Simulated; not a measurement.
# F4Cs2Cl, PBEsol: a self-consistent calculation at fixed positions

Program: an electronic-structure code (development build), plane waves with its own PAW datasets. The cell is a known structure type with other elements put in, at an estimated volume. It was generated, and needn't be a real material.

## Input

Lengths are in Å, energies in eV and positions fractional. Keys for the starting density, mixing and convergence are left out.

```yaml
crystal:
  lattice:
    - [0.0, 4.670419, 0.0]
    - [4.670419, 0.0, 0.0]
    - [2.335209, 2.335209, -7.23451]
  atoms:
    - { symbol: F, position: [0.15, 0.15, 0.7] }
    - { symbol: F, position: [0.85, 0.85, 0.3] }
    - { symbol: Cs, position: [0.36, 0.36, 0.28] }
    - { symbol: Cs, position: [0.64, 0.64, 0.72] }
    - { symbol: F, position: [0.5, 0.0, 0.0] }
    - { symbol: F, position: [0.0, 0.5, 0.0] }
    - { symbol: Cl, position: [0.0, 0.0, 0.0] }
kpoints:
  mp_grid: { grid: [4, 4, 3], shift: [0.5, 0.5, 0.5] }
magnetization:
  spin_polarized: false
scf:
  occupations: { method: gaussian, width: 0.1471 }
  lower_state_search: "off"
hamiltonian:
  pseudopotentials: { kind: paw }
  xc: pbesol
basis:
  ecutwfc: 420
```

## Result

- Free energy: -15434.2533 eV per cell, -2204.8933 eV per atom (its zero depends on the PAW datasets)
- Energy extrapolated to zero smearing: -15434.1929 eV per cell
- Valence electrons: 53
- k-points at the start of the run: 16
- Spin: not polarised

Electrons near each atom are the smooth valence density's integral over a sphere (radii in Å: F 0.96, Cs 1.40, Cl 1.28). The spheres may overlap, only waves up to 11 Å⁻¹ are summed, and the values aren't ionic charges.

| Atom | Electrons |
|---|---|
| F 1 | 6.57 |
| F 2 | 6.57 |
| Cs 3 | 6.68 |
| Cs 4 | 6.68 |
| F 5 | 6.55 |
| F 6 | 6.55 |
| Cl 7 | 5.80 |

Long-wave Fourier components of the smooth valence density, as its integral over the cell times exp(-iG·r), in electrons:

| h k l | d, Å | Re | Im |
|---|---|---|---|
| 0 0 1 | 7.234 | 12.8 | 0.00 |
| 0 1 0 | 4.445 | 5.64 | 0.00 |
| 1 0 0 | 4.445 | 5.64 | 0.00 |
| 0 1 1 | 4.445 | 5.64 | 0.00 |
| 1 0 1 | 4.445 | 5.64 | 0.00 |
| 0 0 2 | 3.617 | -1.39 | 0.00 |
| 0 1 2 | 3.355 | -0.80 | 0.00 |
| 0 1 -1 | 3.355 | -0.80 | 0.00 |
| 1 0 2 | 3.355 | -0.80 | 0.00 |
| 1 0 -1 | 3.355 | -0.80 | 0.00 |
| 1 -1 0 | 3.303 | 10.9 | 0.00 |
| 1 1 1 | 3.303 | 10.9 | 0.00 |
| 1 -1 1 | 3.004 | -12.3 | 0.00 |
| 1 -1 -1 | 3.004 | -12.3 | 0.00 |

This state isn't known to be the ground state.
